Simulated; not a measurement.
# Mn2Ir2, r2SCAN: a self-consistent calculation at fixed positions

Program: an electronic-structure code (development build), plane waves with its own PAW datasets. The cell is strained, with displaced atoms. It was generated, and needn't be a real material.

## Input

Lengths are in Å, energies in eV and positions fractional. Keys for the starting density, mixing and convergence are left out.

```yaml
crystal:
  lattice:
    - [3.872827, 0.033079, 0.051235]
    - [0.033079, 3.880666, 0.034418]
    - [0.048418, 0.032525, 3.611746]
  atoms:
    - { symbol: Mn, position: [0.01044, 0.442766, 0.50534] }
    - { symbol: Mn, position: [0.485406, 0.983902, 0.477565] }
    - { symbol: Ir, position: [0.051472, 0.020627, 0.028908] }
    - { symbol: Ir, position: [0.492305, 0.477943, 0.030042] }
kpoints:
  mp_grid: { grid: [5, 5, 5], shift: [0.0, 0.0, 0.5] }
magnetization:
  spin_polarized: false
scf:
  occupations: { method: fermi_dirac, width: 0.012 }
  lower_state_search: "off"
hamiltonian:
  pseudopotentials: { kind: paw }
  xc: r2scan
basis:
  ecutwfc: 500
```

## Result

- Free energy: -31704.0140 eV per cell, -7926.0035 eV per atom (its zero depends on the PAW datasets)
- Energy extrapolated to zero smearing: -31704.0128 eV per cell
- Valence electrons: 64
- k-points at the start of the run: 63
- Spin: not polarised

Electrons near each atom are the smooth valence density's integral over a sphere (radii in Å: Mn 1.40, Ir 1.40). The spheres may overlap, only waves up to 11 Å⁻¹ are summed, and the values aren't ionic charges.

| Atom | Electrons |
|---|---|
| Mn 1 | 14.95 |
| Mn 2 | 14.97 |
| Ir 3 | 16.28 |
| Ir 4 | 16.21 |

Long-wave Fourier components of the smooth valence density, as its integral over the cell times exp(-iG·r), in electrons:

| h k l | d, Å | Re | Im |
|---|---|---|---|
| 0 1 0 | 3.880 | 0.71 | -6.28 |
| 1 0 0 | 3.871 | -0.61 | -6.35 |
| 0 0 1 | 3.610 | -0.12 | -5.55 |
| 1 1 0 | 2.764 | -1.94 | -7.08 |
| 1 -1 0 | 2.718 | -0.92 | 1.59 |
| 1 0 1 | 2.676 | -1.23 | 0.17 |
| 0 1 1 | 2.667 | -0.64 | -1.46 |
| 0 1 -1 | 2.620 | -0.29 | 1.72 |
| 1 0 -1 | 2.606 | 0.13 | -3.37 |
| 1 1 1 | 2.228 | 28.0 | 0.80 |
| 1 -1 1 | 2.178 | 27.6 | -6.71 |
| 1 -1 -1 | 2.165 | 28.3 | -3.72 |
| 1 1 -1 | 2.162 | 27.8 | 3.64 |
| 0 2 0 | 1.940 | 22.7 | 6.27 |

This state isn't known to be the ground state.
